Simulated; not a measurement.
# Lu4Si4Al2, r2SCAN: a self-consistent calculation at fixed positions

Program: an electronic-structure code (development build), plane waves with its own PAW datasets. The cell is strained, with displaced atoms. It was generated, and needn't be a real material.

## Input

Lengths are in Å, energies in eV and positions fractional. Keys for the starting density, mixing and convergence are left out.

```yaml
crystal:
  lattice:
    - [0.100217, 5.682269, 4.207425]
    - [3.95802, -2.667594, 1.963529]
    - [4.1174, 2.860527, -2.025754]
  atoms:
    - { symbol: Lu, position: [0.223787, 0.957921, 0.48714] }
    - { symbol: Lu, position: [0.753468, 0.447412, 0.941811] }
    - { symbol: Lu, position: [0.250622, 0.52469, 0.05021] }
    - { symbol: Lu, position: [0.760663, 0.999814, 0.563717] }
    - { symbol: Si, position: [0.415433, 0.110142, 0.907882] }
    - { symbol: Si, position: [0.893037, 0.602694, 0.381862] }
    - { symbol: Si, position: [0.091237, 0.368492, 0.605773] }
    - { symbol: Si, position: [0.597276, 0.893464, 0.133108] }
    - { symbol: Al, position: [0.966513, 0.029495, 0.981732] }
    - { symbol: Al, position: [0.522298, 0.543682, 0.49055] }
kpoints:
  mp_grid: { grid: [3, 4, 4], shift: [0.0, 0.5, 0.5] }
magnetization:
  spin_polarized: false
scf:
  occupations: { method: fermi_dirac, width: 0.0282 }
  lower_state_search: "off"
hamiltonian:
  pseudopotentials: { kind: paw }
  xc: r2scan
basis:
  ecutwfc: 500
```

## Result

- Free energy: -62617.1843 eV per cell, -6261.7184 eV per atom (its zero depends on the PAW datasets)
- Energy extrapolated to zero smearing: -62617.1779 eV per cell
- Valence electrons: 122
- k-points at the start of the run: 24
- Spin: not polarised

Electrons near each atom are the smooth valence density's integral over a sphere (radii in Å: Lu 1.40, Si 1.40, Al 1.40). The spheres may overlap, only waves up to 11 Å⁻¹ are summed, and the values aren't ionic charges.

| Atom | Electrons |
|---|---|
| Lu 1 | 23.00 |
| Lu 2 | 23.07 |
| Lu 3 | 22.95 |
| Lu 4 | 23.11 |
| Si 5 | 3.58 |
| Si 6 | 3.64 |
| Si 7 | 3.74 |
| Si 8 | 3.77 |
| Al 9 | 2.34 |
| Al 10 | 2.26 |

Long-wave Fourier components of the smooth valence density, as its integral over the cell times exp(-iG·r), in electrons:

| h k l | d, Å | Re | Im |
|---|---|---|---|
| 1 0 0 | 6.736 | 5.50 | 1.55 |
| 0 0 1 | 5.161 | -0.77 | 7.16 |
| 0 1 0 | 4.961 | 0.93 | 1.73 |
| 1 0 1 | 4.705 | -27.8 | 1.98 |
| 1 -1 0 | 4.500 | -10.5 | 1.97 |
| 0 1 1 | 4.034 | -59.7 | -3.16 |
| 1 0 -1 | 3.676 | 12.7 | -0.01 |
| 1 1 0 | 3.628 | 13.0 | 1.62 |
| 1 1 1 | 3.484 | 2.80 | 3.04 |
| 1 -1 -1 | 3.438 | -11.4 | 2.94 |
| 2 0 0 | 3.368 | -68.4 | -2.43 |
| 1 -1 1 | 3.347 | -5.09 | 1.72 |
| 0 1 -1 | 3.246 | -67.7 | -13.0 |
| 2 0 1 | 3.213 | -1.95 | -1.06 |

This state isn't known to be the ground state.
